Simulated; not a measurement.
# NiMnO3, PBEsol +U: a self-consistent calculation at fixed positions

Program: an electronic-structure code (development build), plane waves with its own PAW datasets. The cell is a known structure type with other elements put in, at an estimated volume. It was generated, and needn't be a real material.

## Input

Lengths are in Å, energies in eV and positions fractional. Keys for the starting density, mixing and convergence are left out.

```yaml
crystal:
  lattice:
    - [3.42964024, 0.0, 0.0]
    - [0.0, 3.42964024, 0.0]
    - [0.0, 0.0, 3.42964024]
  atoms:
    - { symbol: Ni, position: [0.0, 0.0, 0.0] }
    - { symbol: Mn, position: [0.5, 0.5, 0.5] }
    - { symbol: O, position: [0.5, 0.5, 0.0] }
    - { symbol: O, position: [0.0, 0.5, 0.5] }
    - { symbol: O, position: [0.5, 0.0, 0.5] }
kpoints:
  mp_grid: { grid: [5, 5, 5], shift: [0.0, 0.0, 0.0] }
magnetization:
  spin_polarized: false
scf:
  occupations: { method: tetrahedron }
  lower_state_search: "off"
hamiltonian:
  pseudopotentials: { kind: paw }
  xc: pbesol
  hubbard:
    projectors: all-electron-ortho-atomic
    sites:
      - { species: Mn, l: d, u_eff: 1.48 }
      - { species: Ni, l: d, u_eff: 2.89 }
basis:
  ecutwfc: 420
```

## Result

- Free energy: -11347.6608 eV per cell, -2269.5322 eV per atom (its zero depends on the PAW datasets)
- Valence electrons: 51
- k-points at the start of the run: 10
- Spin: not polarised

Electrons near each atom are the smooth valence density's integral over a sphere (radii in Å: Ni 1.38, Mn 1.40, O 0.95). The spheres may overlap, only waves up to 11 Å⁻¹ are summed, and the values aren't ionic charges.

| Atom | Electrons |
|---|---|
| Ni 1 | 17.21 |
| Mn 2 | 18.78 |
| O 3 | 5.84 |
| O 4 | 5.84 |
| O 5 | 5.84 |

Eigenvalues of the Hubbard occupation matrices (for one spin):

- Ni 1 3d: 0.87 0.87 0.87 0.91 0.91
- Mn 2 3d: 0.39 0.39 0.64 0.64 0.64

Long-wave Fourier components of the smooth valence density, as the integral over the cell of the density times exp(-iG·r), in electrons:

| h k l | d, Å | Re | Im |
|---|---|---|---|
| 0 0 1 | 3.430 | -1.39 | 0.00 |
| 0 1 0 | 3.430 | -1.39 | 0.00 |
| 1 0 0 | 3.430 | -1.39 | 0.00 |
| 0 1 1 | 2.425 | 17.2 | 0.00 |
| 0 1 -1 | 2.425 | 17.2 | 0.00 |
| 1 0 1 | 2.425 | 17.2 | 0.00 |
| 1 0 -1 | 2.425 | 17.2 | 0.00 |
| 1 1 0 | 2.425 | 17.2 | 0.00 |
| 1 -1 0 | 2.425 | 17.2 | 0.00 |
| 1 1 1 | 1.980 | 12.1 | 0.00 |
| 1 1 -1 | 1.980 | 12.1 | 0.00 |
| 1 -1 1 | 1.980 | 12.1 | 0.00 |
| 1 -1 -1 | 1.980 | 12.1 | 0.00 |
| 0 0 2 | 1.715 | 22.5 | 0.00 |

This state isn't known to be the ground state. Spin polarisation was switched off, and a magnetic state may lie much lower.
